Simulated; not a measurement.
# TbF4, revPBE: a self-consistent calculation at fixed positions

Program: an electronic-structure code (development build), plane waves with its own PAW datasets. The system is an isolated atom, molecule or cluster in a periodic box.

## Input

Lengths are in Å, energies in eV and positions fractional. Keys for the starting density, mixing and convergence are left out.

```yaml
crystal:
  lattice:
    - [10.761877, 0.0, 0.0]
    - [0.0, 10.761877, 0.0]
    - [0.0, 0.0, 10.761877]
  atoms:
    - { symbol: Tb, position: [0.5, 0.5, 0.5] }
    - { symbol: F, position: [0.637604574, 0.637604574, 0.637604574] }
    - { symbol: F, position: [0.637604574, 0.362395426, 0.362395426] }
    - { symbol: F, position: [0.362395426, 0.637604574, 0.362395426] }
    - { symbol: F, position: [0.362395426, 0.362395426, 0.637604574] }
kpoints:
  mp_grid: { grid: [1, 1, 1], shift: [0.0, 0.0, 0.0] }
magnetization:
  spin_polarized: false
scf:
  occupations: { method: fermi_dirac }
  lower_state_search: "off"
hamiltonian:
  pseudopotentials: { kind: paw }
  xc: revpbe
basis:
  ecutwfc: 420
```

## Result

- Free energy: -13184.9158 eV per cell, -2636.9832 eV per atom (its zero depends on the PAW datasets)
- Energy extrapolated to zero smearing: -13184.3666 eV per cell
- Valence electrons: 47
- k-points at the start of the run: 1
- Spin: not polarised

Electrons near each atom are the smooth valence density's integral over a sphere (radii in Å: Tb 1.40, F 0.96). The spheres may overlap, only waves up to 11 Å⁻¹ are summed, and the values aren't ionic charges.

| Atom | Electrons |
|---|---|
| Tb 1 | 16.40 |
| F 2 | 6.50 |
| F 3 | 6.50 |
| F 4 | 6.50 |
| F 5 | 6.50 |

Long-wave Fourier components of the smooth valence density, as its integral over the cell times exp(-iG·r), in electrons:

| h k l | d, Å | Re | Im |
|---|---|---|---|
| 0 0 1 | 10.762 | -35.5 | 0.00 |
| 0 1 0 | 10.762 | -35.5 | 0.00 |
| 1 0 0 | 10.762 | -35.5 | 0.00 |
| 0 1 1 | 7.610 | 28.1 | 0.00 |
| 0 1 -1 | 7.610 | 28.1 | 0.00 |
| 1 0 1 | 7.610 | 28.1 | 0.00 |
| 1 0 -1 | 7.610 | 28.1 | 0.00 |
| 1 1 0 | 7.610 | 28.1 | 0.00 |
| 1 -1 0 | 7.610 | 28.1 | 0.00 |
| 1 1 1 | 6.213 | -23.2 | -12.1 |
| 1 1 -1 | 6.213 | -23.2 | 12.1 |
| 1 -1 1 | 6.213 | -23.2 | 12.1 |
| 1 -1 -1 | 6.213 | -23.2 | -12.1 |
| 0 0 2 | 5.381 | 11.0 | 0.00 |

This state isn't known to be the ground state.
